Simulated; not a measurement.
# NaHoS2, r2SCAN: a self-consistent calculation at fixed positions

Program: an electronic-structure code (development build), plane waves with its own PAW datasets. The cell is a known structure type with other elements put in, at an estimated volume. It was generated, and needn't be a real material.

## Input

Lengths are in Å, energies in eV and positions fractional. Keys for the starting density, mixing and convergence are left out.

```yaml
crystal:
  lattice:
    - [3.920771, 0.0, 0.0]
    - [-1.960386, 3.39549, 0.0]
    - [-1.960386, 1.13183, 6.87578]
  atoms:
    - { symbol: Na, position: [0.0, 0.0, 0.0] }
    - { symbol: Ho, position: [0.5, 0.5, 0.5] }
    - { symbol: S, position: [0.23595, 0.76405, 0.70785] }
    - { symbol: S, position: [0.76405, 0.23595, 0.29215] }
kpoints:
  mp_grid: { grid: [5, 5, 3], shift: [0.0, 0.0, 0.5] }
magnetization:
  spin_polarized: false
scf:
  occupations: { method: fermi_dirac }
  lower_state_search: standard
hamiltonian:
  pseudopotentials: { kind: paw }
  xc: r2scan
basis:
  ecutwfc: 500
```

## Result

- Free energy: -14635.9889 eV per cell, -3658.9972 eV per atom (its zero depends on the PAW datasets)
- Energy extrapolated to zero smearing: -14635.8205 eV per cell
- Valence electrons: 42
- k-points at the start of the run: 24
- Spin: not polarised

Electrons near each atom are the smooth valence density's integral over a sphere (radii in Å: Na 1.40, Ho 1.40, S 1.32). The spheres may overlap, only waves up to 11 Å⁻¹ are summed, and the values aren't ionic charges.

| Atom | Electrons |
|---|---|
| Na 1 | 8.19 |
| Ho 2 | 18.92 |
| S 3 | 5.44 |
| S 4 | 5.44 |

Long-wave Fourier components of the smooth valence density, as its integral over the cell times exp(-iG·r), in electrons:

| h k l | d, Å | Re | Im |
|---|---|---|---|
| 0 0 1 | 6.876 | -13.3 | 0.00 |
| 0 0 2 | 3.438 | 15.9 | 0.00 |
| 0 1 0 | 3.350 | -6.94 | 0.00 |
| 1 0 0 | 3.350 | -6.94 | 0.00 |
| 1 -1 -1 | 3.350 | -6.93 | 0.00 |
| 0 1 1 | 3.225 | 15.0 | 0.00 |
| 1 0 -1 | 3.225 | 15.0 | 0.00 |
| 1 -1 0 | 3.225 | 15.0 | 0.00 |
| 0 1 -1 | 2.836 | 24.0 | 0.00 |
| 1 0 1 | 2.836 | 24.0 | 0.00 |
| 1 -1 -2 | 2.836 | 24.0 | 0.00 |
| 1 -1 1 | 2.622 | -4.18 | 0.00 |
| 0 1 2 | 2.622 | -4.18 | 0.00 |
| 1 0 -2 | 2.622 | -4.18 | 0.00 |

This state isn't known to be the ground state.
